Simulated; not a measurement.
# Ni, PBE: a self-consistent calculation at fixed positions

Program: an electronic-structure code (development build), plane waves with its own PAW datasets. The cell is a known structure type with other elements put in, at an estimated volume. It was generated, and needn't be a real material.

## Input

Lengths are in Å, energies in eV and positions fractional. Keys for the starting density, mixing and convergence are left out.

```yaml
crystal:
  lattice:
    - [0.0, 1.793832, 1.793832]
    - [1.793832, 0.0, 1.793832]
    - [1.793832, 1.793832, 0.0]
  atoms:
    - { symbol: Ni, position: [0.0, 0.0, 0.0] }
kpoints:
  mp_grid: { grid: [8, 8, 8], shift: [0.0, 0.0, 0.0] }
magnetization:
  spin_polarized: false
scf:
  occupations: { method: cold, width: 0.041 }
  lower_state_search: "off"
hamiltonian:
  pseudopotentials: { kind: paw }
  xc: pbe
basis:
  ecutwfc: 420
```

## Result

- Free energy: -5839.6065 eV per cell, -5839.6065 eV per atom (its zero depends on the PAW datasets)
- Energy extrapolated to zero smearing: -5839.6060 eV per cell
- Valence electrons: 18
- k-points at the start of the run: 29
- Spin: not polarised

Electrons near each atom are the smooth valence density's integral over a sphere (radii in Å: Ni 1.38). The spheres may overlap, only waves up to 11 Å⁻¹ are summed, and the values aren't ionic charges.

| Atom | Electrons |
|---|---|
| Ni 1 | 17.76 |

Long-wave Fourier components of the smooth valence density, as its integral over the cell times exp(-iG·r), in electrons:

| h k l | d, Å | Re | Im |
|---|---|---|---|
| 0 1 0 | 2.071 | 10.7 | 0.00 |
| 1 0 0 | 2.071 | 10.7 | 0.00 |
| 0 0 1 | 2.071 | 10.7 | 0.00 |
| 1 1 1 | 2.071 | 10.7 | 0.00 |
| 0 1 1 | 1.794 | 9.49 | 0.00 |
| 1 0 1 | 1.794 | 9.49 | 0.00 |
| 1 1 0 | 1.794 | 9.49 | 0.00 |
| 1 -1 0 | 1.268 | 6.18 | 0.00 |
| 0 1 -1 | 1.268 | 6.18 | 0.00 |
| 1 0 -1 | 1.268 | 6.18 | 0.00 |
| 1 1 2 | 1.268 | 6.18 | 0.00 |
| 1 2 1 | 1.268 | 6.18 | 0.00 |
| 2 1 1 | 1.268 | 6.18 | 0.00 |
| 1 -1 1 | 1.082 | 4.60 | 0.00 |

This state isn't known to be the ground state.
